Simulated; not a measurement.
# Cu2O2, PBE0: a self-consistent calculation at fixed positions

Program: an electronic-structure code (development build), plane waves with its own PAW datasets. The cell is strained, with displaced atoms. It was generated, and needn't be a real material.

## Input

Lengths are in Å, energies in eV and positions fractional. Keys for the starting density, mixing and convergence are left out.

```yaml
crystal:
  lattice:
    - [2.322997, 1.692894, -0.006001]
    - [2.350374, -1.730391, -0.010388]
    - [0.886673, -0.013452, -5.012081]
  atoms:
    - { symbol: Cu, position: [0.496516, 0.024359, 0.988579], spin: 1.0 }
    - { symbol: Cu, position: [0.984158, 0.498341, 0.487449], spin: -1.0 }
    - { symbol: O, position: [0.455382, 0.571032, 0.751193], spin: 0.0 }
    - { symbol: O, position: [0.623759, 0.417736, 0.260307], spin: 0.0 }
kpoints:
  mp_grid: { grid: [7, 6, 4], shift: [0, 0, 0] }
magnetization:
  spin_polarized: true
scf:
  occupations: { method: methfessel_paxton, width: 0.0368 }
hamiltonian:
  pseudopotentials: { kind: paw }
  xc: pbe0
basis:
  ecutwfc: 420
```

## Result

- Free energy: -14380.3549 eV per cell, -3595.0887 eV per atom (its zero depends on the PAW datasets)
- Energy extrapolated to zero smearing: -14380.3549 eV per cell
- Valence electrons: 50
- k-points at the start of the run: 86
- Spin: collinear
- Total spin moment of the cell: about 0.0 μB

Electrons near each atom are the smooth valence density's integral over a sphere (radii in Å: Cu 1.40, O 0.95). The spheres may overlap, only waves up to 11 Å⁻¹ are summed, and the values aren't ionic charges. The spin moments are the program's own, from other spheres that don't overlap.

| Atom | Electrons | Spin moment, μB |
|---|---|---|
| Cu 1 | 18.96 | 0.69 |
| Cu 2 | 19.41 | -0.68 |
| O 3 | 5.78 | 0.02 |
| O 4 | 5.80 | -0.02 |

Long-wave Fourier components of the smooth valence density, as its integral over the cell times exp(-iG·r), in electrons:

| h k l | d, Å | Re | Im |
|---|---|---|---|
| 0 0 1 | 5.009 | -0.31 | -0.11 |
| 0 1 0 | 2.766 | -7.66 | -2.54 |
| 1 0 0 | 2.726 | -7.06 | 2.89 |
| 0 1 1 | 2.541 | 23.0 | 0.10 |
| 1 0 1 | 2.505 | -22.1 | -4.74 |
| 0 0 2 | 2.505 | 18.3 | 4.56 |
| 0 1 -1 | 2.317 | 28.4 | -3.42 |
| 1 1 0 | 2.299 | -17.9 | -1.27 |
| 1 0 -1 | 2.297 | -28.4 | 1.10 |
| 1 1 1 | 2.246 | -0.71 | 3.20 |
| 0 1 2 | 1.966 | 5.55 | -2.20 |
| 1 1 -1 | 1.962 | 0.32 | 2.59 |
| 1 0 2 | 1.947 | 4.39 | -0.54 |
| 1 1 2 | 1.867 | -26.5 | -1.48 |

This state isn't known to be the ground state.
